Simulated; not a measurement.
# Ni2Sb2S2, r2SCAN: a self-consistent calculation at fixed positions

Program: an electronic-structure code (development build), plane waves with its own PAW datasets. The cell is a known structure type with other elements put in, then strained and with its atoms displaced. It was generated, and needn't be a real material.

## Input

Lengths are in Å, energies in eV and positions fractional. Keys for the starting density, mixing and convergence are left out.

```yaml
crystal:
  lattice:
    - [4.977994, 0.067233, 0.001453]
    - [0.080741, 5.887132, -0.01186]
    - [0.001076, -0.007312, 3.70126]
  atoms:
    - { symbol: Ni, position: [0.292731, 0.990425, 0.99036] }
    - { symbol: Ni, position: [0.732404, 0.487241, 0.521395] }
    - { symbol: Sb, position: [0.049321, 0.374006, 0.012893] }
    - { symbol: Sb, position: [0.968437, 0.875648, 0.517415] }
    - { symbol: S, position: [0.465744, 0.653416, 0.974334] }
    - { symbol: S, position: [0.541577, 0.12907, 0.482305] }
kpoints:
  mp_grid: { grid: [4, 3, 5], shift: [0.0, 0.5, 0.5] }
magnetization:
  spin_polarized: true
  magnetic_field: -12.58
scf:
  occupations: { method: fermi_dirac }
hamiltonian:
  pseudopotentials: { kind: paw }
  xc: r2scan
basis:
  ecutwfc: 500
```

## Result

- Free energy: -26502.3232 eV per cell, -4417.0539 eV per atom (its zero depends on the PAW datasets)
- Energy extrapolated to zero smearing: -26502.2770 eV per cell
- Valence electrons: 78
- k-points at the start of the run: 31
- Spin: collinear, with every site's spin moment under 0.01 μB

Electrons near each atom are the smooth valence density's integral over a sphere (radii in Å: Ni 1.38, Sb 1.40, S 1.32). The spheres may overlap, only waves up to 11 Å⁻¹ are summed, and the values aren't ionic charges.

| Atom | Electrons |
|---|---|
| Ni 1 | 18.08 |
| Ni 2 | 17.86 |
| Sb 3 | 13.12 |
| Sb 4 | 13.12 |
| S 5 | 5.44 |
| S 6 | 5.39 |

Long-wave Fourier components of the smooth valence density, as its integral over the cell times exp(-iG·r), in electrons:

| h k l | d, Å | Re | Im |
|---|---|---|---|
| 0 1 0 | 5.886 | 0.67 | 0.04 |
| 1 0 0 | 4.977 | 8.48 | -0.62 |
| 1 1 0 | 3.852 | -2.80 | -25.0 |
| 1 -1 0 | 3.750 | -2.08 | -24.1 |
| 0 0 1 | 3.701 | 0.12 | 3.36 |
| 0 1 -1 | 3.139 | 13.0 | -6.43 |
| 0 1 1 | 3.127 | 9.61 | -6.96 |
| 1 0 1 | 2.971 | -3.61 | -32.3 |
| 1 0 -1 | 2.969 | -1.11 | -31.7 |
| 0 2 0 | 2.943 | 25.7 | 16.3 |
| 1 1 -1 | 2.672 | -15.8 | -15.1 |
| 1 1 1 | 2.666 | -12.1 | -11.9 |
| 1 -1 1 | 2.638 | -8.92 | 15.9 |
| 1 -1 -1 | 2.630 | -15.1 | 13.6 |

This state isn't known to be the ground state.
